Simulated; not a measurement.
# W4Cl8Zr2, a composed functional: a self-consistent calculation at fixed positions

Program: an electronic-structure code (development build), plane waves with its own PAW datasets. The cell is disordered. It was generated, and needn't be a real material.

## Input

Lengths are in Å, energies in eV and positions fractional. Keys for the starting density, mixing and convergence are left out.

```yaml
crystal:
  lattice:
    - [7.885213, -0.75245, -0.185453]
    - [0.490382, 6.541747, -0.373329]
    - [0.21095, -0.201596, 6.728252]
  atoms:
    - { symbol: W, position: [0.942151, 0.961589, 0.434613] }
    - { symbol: W, position: [0.379941, 0.297239, 0.550787] }
    - { symbol: W, position: [0.346478, 0.484019, 0.019118] }
    - { symbol: W, position: [0.030248, 0.472936, 0.373978] }
    - { symbol: Cl, position: [0.553714, 0.820137, 0.176978] }
    - { symbol: Cl, position: [0.024185, 0.751144, 0.791496] }
    - { symbol: Cl, position: [0.588174, 0.927296, 0.541399] }
    - { symbol: Cl, position: [0.300873, 0.897868, 0.690229] }
    - { symbol: Zr, position: [0.983261, 0.297555, 0.832309] }
    - { symbol: Zr, position: [0.676269, 0.245608, 0.188952] }
    - { symbol: Cl, position: [0.809864, 0.653591, 0.04211] }
    - { symbol: Cl, position: [0.20261, 0.009326, 0.036256] }
    - { symbol: Cl, position: [0.606727, 0.615693, 0.735689] }
    - { symbol: Cl, position: [0.26904, 0.806579, 0.3249] }
kpoints:
  mp_grid: { grid: [3, 3, 3], shift: [0.0, 0.5, 0.0] }
magnetization:
  spin_polarized: false
scf:
  occupations: { method: fermi_dirac, width: 0.0238 }
  lower_state_search: "off"
hamiltonian:
  pseudopotentials: { kind: paw }
  xc: { exchange: r2scan, correlation: pbesol }
basis:
  ecutwfc: 500
```

## Result

- Free energy: -58712.5759 eV per cell, -4193.7554 eV per atom (its zero depends on the PAW datasets)
- Energy extrapolated to zero smearing: -58712.5634 eV per cell
- Valence electrons: 136
- k-points at the start of the run: 14
- Spin: not polarised

Electrons near each atom are the smooth valence density's integral over a sphere (radii in Å: W 1.40, Cl 1.28, Zr 1.40). The spheres may overlap, only waves up to 11 Å⁻¹ are summed, and the values aren't ionic charges.

| Atom | Electrons |
|---|---|
| W 1 | 11.75 |
| W 2 | 11.69 |
| W 3 | 11.73 |
| W 4 | 11.75 |
| Cl 5 | 6.32 |
| Cl 6 | 6.23 |
| Cl 7 | 6.22 |
| Cl 8 | 6.26 |
| Zr 9 | 9.57 |
| Zr 10 | 9.60 |
| Cl 11 | 6.23 |
| Cl 12 | 6.20 |
| Cl 13 | 6.18 |
| Cl 14 | 6.26 |

Long-wave Fourier components of the smooth valence density, as its integral over the cell times exp(-iG·r), in electrons:

| h k l | d, Å | Re | Im |
|---|---|---|---|
| 1 0 0 | 7.921 | 4.91 | -10.4 |
| 0 0 1 | 6.710 | -5.62 | -6.29 |
| 0 1 0 | 6.546 | -5.19 | 0.79 |
| 1 0 1 | 5.143 | 2.31 | 1.52 |
| 1 0 -1 | 5.097 | -10.5 | 0.65 |
| 1 -1 0 | 5.092 | 1.97 | 3.49 |
| 1 1 0 | 5.002 | -0.48 | 3.26 |
| 0 1 -1 | 4.896 | -13.5 | 3.29 |
| 0 1 1 | 4.501 | -14.2 | 0.06 |
| 1 -1 1 | 4.203 | 4.50 | 12.3 |
| 1 1 -1 | 4.128 | -1.41 | -6.63 |
| 2 0 0 | 3.961 | 11.5 | 7.55 |
| 1 -1 -1 | 3.924 | -1.81 | -10.9 |
| 1 1 1 | 3.902 | 14.8 | -14.1 |

This state isn't known to be the ground state.
